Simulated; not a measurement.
# S2F2Nd2, r2SCAN: a self-consistent calculation at fixed positions

Program: an electronic-structure code (development build), plane waves with its own PAW datasets. The cell is strained, with displaced atoms. It was generated, and needn't be a real material.

## Input

Lengths are in Å, energies in eV and positions fractional. Keys for the starting density, mixing and convergence are left out.

```yaml
crystal:
  lattice:
    - [3.943463, -0.006615, 0.043742]
    - [-0.006615, 4.026766, -0.011116]
    - [0.076801, -0.019517, 6.988144]
  atoms:
    - { symbol: S, position: [0.240457, 0.243561, 0.63215] }
    - { symbol: S, position: [0.750864, 0.807557, 0.313096] }
    - { symbol: F, position: [0.790506, 0.237921, 0.977793] }
    - { symbol: F, position: [0.247343, 0.754307, 0.986951] }
    - { symbol: Nd, position: [0.282153, 0.264881, 0.226845] }
    - { symbol: Nd, position: [0.727154, 0.74745, 0.760346] }
kpoints:
  mp_grid: { grid: [5, 5, 3], shift: [0.5, 0.5, 0.5] }
magnetization:
  spin_polarized: false
scf:
  occupations: { method: fermi_dirac }
  lower_state_search: standard
hamiltonian:
  pseudopotentials: { kind: paw }
  xc: r2scan
basis:
  ecutwfc: 500
```

## Result

- Free energy: -18129.3650 eV per cell, -3021.5608 eV per atom (its zero depends on the PAW datasets)
- Energy extrapolated to zero smearing: -18128.9781 eV per cell
- Valence electrons: 54
- k-points at the start of the run: 38
- Spin: not polarised

Electrons near each atom are the smooth valence density's integral over a sphere (radii in Å: S 1.32, F 0.96, Nd 1.40). The spheres may overlap, only waves up to 11 Å⁻¹ are summed, and the values aren't ionic charges.

| Atom | Electrons |
|---|---|
| S 1 | 5.41 |
| S 2 | 5.43 |
| F 3 | 6.73 |
| F 4 | 6.74 |
| Nd 5 | 11.39 |
| Nd 6 | 11.34 |

Long-wave Fourier components of the smooth valence density, as the integral over the cell of the density times exp(-iG·r), in electrons:

| h k l | d, Å | Re | Im |
|---|---|---|---|
| 0 0 1 | 6.987 | 10.2 | 0.61 |
| 0 1 0 | 4.027 | 1.26 | -0.22 |
| 1 0 0 | 3.943 | -1.07 | -0.11 |
| 0 1 -1 | 3.497 | 9.42 | 0.88 |
| 0 0 2 | 3.493 | -6.22 | 0.42 |
| 0 1 1 | 3.481 | -9.52 | 0.14 |
| 1 0 1 | 3.467 | -8.52 | 0.95 |
| 1 0 -1 | 3.402 | 10.7 | -0.63 |
| 1 -1 0 | 2.822 | 6.23 | 2.52 |
| 1 1 0 | 2.813 | -5.69 | 0.41 |
| 0 1 -2 | 2.646 | 5.68 | -1.97 |
| 1 0 2 | 2.644 | -3.12 | -1.34 |
| 1 -1 1 | 2.634 | -11.7 | -0.23 |
| 0 1 2 | 2.632 | -4.53 | -0.52 |

This state isn't known to be the ground state. Spin polarisation was switched off, and a magnetic state may lie much lower.
